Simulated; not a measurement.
# P2Co2Se6, a composed functional: a self-consistent calculation at fixed positions

Program: an electronic-structure code (development build), plane waves with its own PAW datasets. The cell is a known structure type with other elements put in, then strained and with its atoms displaced. It was generated, and needn't be a real material.

## Input

Lengths are in Å, energies in eV and positions fractional. Keys for the starting density, mixing and convergence are left out.

```yaml
crystal:
  lattice:
    - [6.213075, -0.050638, -0.046249]
    - [-3.150391, 5.393509, -0.006008]
    - [-3.169878, 1.779278, 6.522103]
  atoms:
    - { symbol: P, position: [0.533169, 0.423467, 0.66251] }
    - { symbol: Co, position: [0.81362, 0.168092, 0.495596] }
    - { symbol: Co, position: [0.182285, 0.84166, 0.498777] }
    - { symbol: Se, position: [0.610007, 0.076362, 0.76037] }
    - { symbol: Se, position: [0.934779, 0.737602, 0.759515] }
    - { symbol: Se, position: [0.233681, 0.430662, 0.759571] }
    - { symbol: P, position: [0.462093, 0.600011, 0.337914] }
    - { symbol: Se, position: [0.405405, 0.932101, 0.231531] }
    - { symbol: Se, position: [0.058568, 0.209826, 0.261316] }
    - { symbol: Se, position: [0.767734, 0.58739, 0.257127] }
kpoints:
  mp_grid: { grid: [2, 2, 2], shift: [0, 0, 0] }
magnetization:
  spin_polarized: false
scf:
  occupations: { method: methfessel_paxton, width: 0.0104 }
hamiltonian:
  pseudopotentials: { kind: paw }
  xc:
    exchange: pbe
    correlation: pbe
    exx: [{ coeff: 0.25, omega: 0.968 }, { coeff: 0.1 }]
basis:
  ecutwfc: 420
```

## Result

The hybrid ran on the mesh above. Its free energy and density were then corrected to a 4×4×3 mesh, by adding the change that a PBE run showed between the two meshes.

- Free energy: -44582.1464 eV per cell, -4458.2146 eV per atom (its zero depends on the PAW datasets)
- Valence electrons: 140
- k-points at the start of the run: 8
- Spin: not polarised

Electrons near each atom are the smooth valence density's integral over a sphere (radii in Å: P 1.39, Co 1.39, Se 1.40). The spheres may overlap, only waves up to 11 Å⁻¹ are summed, and the values aren't ionic charges.

| Atom | Electrons |
|---|---|
| P 1 | 4.98 |
| Co 2 | 16.32 |
| Co 3 | 16.40 |
| Se 4 | 15.04 |
| Se 5 | 14.97 |
| Se 6 | 14.97 |
| P 7 | 5.13 |
| Se 8 | 15.20 |
| Se 9 | 14.91 |
| Se 10 | 15.02 |

Long-wave Fourier components of the smooth valence density, as its integral over the cell times exp(-iG·r), in electrons:

| h k l | d, Å | Re | Im |
|---|---|---|---|
| 0 0 1 | 6.508 | -33.0 | -0.48 |
| 1 -1 -1 | 5.229 | 14.3 | 4.37 |
| 0 1 0 | 5.190 | 12.8 | 1.08 |
| 1 0 0 | 5.126 | 12.0 | 1.67 |
| 1 0 -1 | 4.721 | -10.3 | -1.31 |
| 1 -1 0 | 4.720 | -16.6 | -0.99 |
| 0 1 1 | 4.681 | -10.4 | -4.25 |
| 1 -1 -2 | 3.639 | -9.29 | -3.00 |
| 0 1 -1 | 3.631 | -10.7 | 6.68 |
| 1 0 1 | 3.570 | -10.6 | -0.83 |
| 0 0 2 | 3.254 | -43.0 | 5.15 |
| 1 0 -2 | 3.180 | 8.40 | -5.61 |
| 1 -1 1 | 3.156 | 8.45 | -3.09 |
| 0 1 2 | 3.141 | 13.3 | -3.60 |

This state isn't known to be the ground state.
